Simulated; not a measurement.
# Re4Rh2, a composed functional: a self-consistent calculation at fixed positions

Program: an electronic-structure code (development build), plane waves with its own PAW datasets. The cell is a known structure type with other elements put in, at an estimated volume. It was generated, and needn't be a real material.

## Input

Lengths are in Å, energies in eV and positions fractional. Keys for the starting density, mixing and convergence are left out.

```yaml
crystal:
  lattice:
    - [0.0, 3.46538061, 0.0]
    - [5.1939948, -1.73269031, 0.0]
    - [1.00606123, 0.0, -4.5082573]
  atoms:
    - { symbol: Re, position: [0.156, 0.312, 0.679], spin: 2.0 }
    - { symbol: Re, position: [0.844, 0.688, 0.321], spin: 2.0 }
    - { symbol: Re, position: [0.576, 0.152, 0.204], spin: 2.0 }
    - { symbol: Re, position: [0.424, 0.848, 0.796], spin: 2.0 }
    - { symbol: Rh, position: [0.226, 0.452, 0.18], spin: 1.0 }
    - { symbol: Rh, position: [0.774, 0.548, 0.82], spin: 1.0 }
kpoints:
  mp_grid: { grid: [3, 2, 2], shift: [0, 0, 0] }
magnetization:
  spin_polarized: true
scf:
  occupations: { method: gaussian, width: 0.0288 }
hamiltonian:
  pseudopotentials: { kind: paw }
  xc:
    exchange: pbe
    correlation: pbe
    exx: { coeff: 0.188, omega: 0.208 }
basis:
  ecutwfc: 420
```

## Result

The hybrid ran on the mesh above. Its free energy and density were then corrected to a 6×4×4 mesh, by adding the change that a PBE run showed between the two meshes.

- Free energy: -56272.4617 eV per cell, -9378.7436 eV per atom (its zero depends on the PAW datasets)
- Valence electrons: 94
- k-points at the start of the run: 8
- Spin: collinear
- Total spin moment of the cell: about 0.1 μB

Electrons near each atom are the smooth valence density's integral over a sphere (radii in Å: Re 1.40, Rh 1.40). The spheres may overlap, only waves up to 11 Å⁻¹ are summed, and the values aren't ionic charges. The spin moments are the program's own, from other spheres that don't overlap.

| Atom | Electrons | Spin moment, μB |
|---|---|---|
| Re 1 | 14.36 | 0.05 |
| Re 2 | 14.36 | 0.05 |
| Re 3 | 14.14 | 0.08 |
| Re 4 | 14.14 | 0.08 |
| Rh 5 | 18.32 | 0.04 |
| Rh 6 | 18.32 | 0.04 |

Long-wave Fourier components of the smooth valence density, as its integral over the cell times exp(-iG·r), in electrons:

| h k l | d, Å | Re | Im |
|---|---|---|---|
| 0 1 0 | 5.069 | -22.4 | 0.00 |
| 0 0 1 | 4.508 | 8.32 | 0.00 |
| 0 1 1 | 3.805 | -9.21 | 0.00 |
| 1 0 0 | 3.279 | -2.53 | 0.00 |
| 1 -1 0 | 3.279 | -2.53 | 0.00 |
| 0 1 -1 | 3.055 | 1.68 | 0.00 |
| 1 0 1 | 2.745 | -6.12 | 0.00 |
| 1 -1 -1 | 2.745 | -6.13 | 0.00 |
| 1 0 -1 | 2.567 | -5.20 | 0.00 |
| 1 -1 1 | 2.567 | -5.20 | 0.00 |
| 0 2 0 | 2.535 | 1.09 | 0.00 |
| 0 2 1 | 2.449 | -1.86 | 0.00 |
| 1 1 0 | 2.420 | -21.5 | 0.00 |
| 1 -2 0 | 2.420 | -21.5 | 0.00 |

This state isn't known to be the ground state.
